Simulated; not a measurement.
# S2LaCs, PBE: a self-consistent calculation at fixed positions

Program: an electronic-structure code (development build), plane waves with its own PAW datasets. The cell is a known structure type with other elements put in, then strained and with its atoms displaced. It was generated, and needn't be a real material.

## Input

Lengths are in Å, energies in eV and positions fractional. Keys for the starting density, mixing and convergence are left out.

```yaml
crystal:
  lattice:
    - [4.4854, -0.005117, 0.014529]
    - [-2.247131, 3.887214, -0.018442]
    - [-2.219276, 1.275324, 7.70647]
  atoms:
    - { symbol: S, position: [0.317784, 0.675223, 0.755431] }
    - { symbol: S, position: [0.846327, 0.226296, 0.312383] }
    - { symbol: La, position: [0.433833, 0.389769, 0.525265] }
    - { symbol: Cs, position: [0.974966, 0.040629, 0.034326] }
kpoints:
  mp_grid: { grid: [5, 5, 3], shift: [0.0, 0.0, 0.0] }
magnetization:
  spin_polarized: false
scf:
  occupations: { method: fermi_dirac }
  lower_state_search: "off"
hamiltonian:
  pseudopotentials: { kind: paw }
  xc: pbe
basis:
  ecutwfc: 420
```

## Result

- Free energy: -13731.2600 eV per cell, -3432.8150 eV per atom (its zero depends on the PAW datasets)
- Energy extrapolated to zero smearing: -13731.2600 eV per cell
- Valence electrons: 32
- k-points at the start of the run: 38
- Spin: not polarised

Electrons near each atom are the smooth valence density's integral over a sphere (radii in Å: S 1.32, La 1.40, Cs 1.40). The spheres may overlap, only waves up to 11 Å⁻¹ are summed, and the values aren't ionic charges.

| Atom | Electrons |
|---|---|
| S 1 | 5.30 |
| S 2 | 5.38 |
| La 3 | 8.15 |
| Cs 4 | 6.75 |

Long-wave Fourier components of the smooth valence density, as its integral over the cell times exp(-iG·r), in electrons:

| h k l | d, Å | Re | Im |
|---|---|---|---|
| 0 0 1 | 7.717 | -3.61 | 0.30 |
| 0 0 2 | 3.859 | 2.95 | -0.70 |
| 0 1 0 | 3.835 | -1.13 | -5.09 |
| 1 -1 -1 | 3.829 | -0.33 | 2.15 |
| 1 0 0 | 3.829 | -0.02 | -1.93 |
| 1 -1 0 | 3.695 | 4.16 | 5.63 |
| 0 1 1 | 3.676 | 1.57 | 0.17 |
| 1 0 -1 | 3.676 | 1.53 | 6.67 |
| 0 1 -1 | 3.234 | 11.8 | 6.37 |
| 1 0 1 | 3.227 | 12.1 | -3.02 |
| 1 -1 -2 | 3.215 | 11.8 | 0.57 |
| 1 -1 1 | 2.990 | -0.36 | 1.66 |
| 1 0 -2 | 2.970 | 0.92 | -1.24 |
| 0 1 2 | 2.968 | 1.25 | -3.63 |

This state isn't known to be the ground state.
